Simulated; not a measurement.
# Sn2Cd2S8Li4, a composed functional: a self-consistent calculation at fixed positions

Program: an electronic-structure code (development build), plane waves with its own PAW datasets. The cell is strained, with displaced atoms. It was generated, and needn't be a real material. It carries a charge of -1 e.

## Input

Lengths are in Å, energies in eV and positions fractional. Keys for the starting density, mixing and convergence are left out.

```yaml
crystal:
  lattice:
    - [8.052203, 0.029263, 0.023291]
    - [0.025632, 6.758484, 0.12953]
    - [0.018997, 0.120611, 6.485606]
  atoms:
    - { symbol: Sn, position: [0.523181, 0.138106, 0.820552] }
    - { symbol: Sn, position: [0.999634, 0.799812, 0.30285] }
    - { symbol: Cd, position: [0.494108, 0.811024, 0.319008] }
    - { symbol: Cd, position: [0.985769, 0.157192, 0.78854] }
    - { symbol: S, position: [0.525727, 0.180337, 0.180579] }
    - { symbol: S, position: [0.964289, 0.80192, 0.669213] }
    - { symbol: S, position: [0.502566, 0.808669, 0.62653] }
    - { symbol: S, position: [0.98621, 0.161925, 0.19899] }
    - { symbol: S, position: [0.269, 0.29671, 0.700024] }
    - { symbol: S, position: [0.225908, 0.668793, 0.200718] }
    - { symbol: S, position: [0.723815, 0.348328, 0.719877] }
    - { symbol: S, position: [0.728017, 0.671552, 0.194478] }
    - { symbol: Li, position: [0.264151, 0.326639, 0.307042] }
    - { symbol: Li, position: [0.274333, 0.671092, 0.78693] }
    - { symbol: Li, position: [0.772982, 0.317563, 0.325277] }
    - { symbol: Li, position: [0.728138, 0.670606, 0.812039] }
kpoints:
  mp_grid: { grid: [3, 3, 3], shift: [0.5, 0.5, 0.5] }
magnetization:
  spin_polarized: false
scf:
  occupations: { method: gaussian, width: 0.0626 }
  lower_state_search: "off"
hamiltonian:
  pseudopotentials: { kind: paw }
  xc: { exchange: { rpw86: 0.53, b88: 0.47 }, correlation: lyp }
total_charge: -1
basis:
  ecutwfc: 420
```

## Result

- Free energy: -36806.5221 eV per cell, -2300.4076 eV per atom (its zero depends on the PAW datasets)
- Energy extrapolated to zero smearing: -36806.5165 eV per cell
- Valence electrons: 129
- k-points at the start of the run: 14
- Spin: not polarised

Electrons near each atom are the smooth valence density's integral over a sphere (radii in Å: Sn 1.40, Cd 1.40, S 1.32, Li 1.40). The spheres may overlap, only waves up to 11 Å⁻¹ are summed, and the values aren't ionic charges.

| Atom | Electrons |
|---|---|
| Sn 1 | 12.54 |
| Sn 2 | 12.59 |
| Cd 3 | 19.41 |
| Cd 4 | 18.77 |
| S 5 | 5.45 |
| S 6 | 5.44 |
| S 7 | 5.88 |
| S 8 | 5.39 |
| S 9 | 5.41 |
| S 10 | 5.63 |
| S 11 | 5.56 |
| S 12 | 5.53 |
| Li 13 | 2.76 |
| Li 14 | 2.71 |
| Li 15 | 3.01 |
| Li 16 | 3.14 |

Long-wave Fourier components of the smooth valence density, as the integral over the cell of the density times exp(-iG·r), in electrons:

| h k l | d, Å | Re | Im |
|---|---|---|---|
| 1 0 0 | 8.052 | -2.15 | 5.50 |
| 0 1 0 | 6.755 | 22.7 | 4.31 |
| 0 0 1 | 6.482 | -4.05 | -0.33 |
| 1 1 0 | 5.194 | 2.66 | -9.04 |
| 1 -1 0 | 5.157 | -1.88 | 11.8 |
| 1 0 1 | 5.063 | 0.06 | 11.9 |
| 1 0 -1 | 5.035 | 7.02 | -7.72 |
| 0 1 1 | 4.768 | 38.9 | -12.3 |
| 0 1 -1 | 4.591 | -36.7 | -21.8 |
| 1 1 1 | 4.119 | 2.71 | 9.97 |
| 1 -1 -1 | 4.086 | 0.85 | -9.25 |
| 2 0 0 | 4.026 | 42.0 | 0.60 |
| 1 1 -1 | 3.990 | 1.94 | -0.61 |
| 1 -1 1 | 3.987 | -1.10 | 2.24 |

This state isn't known to be the ground state.
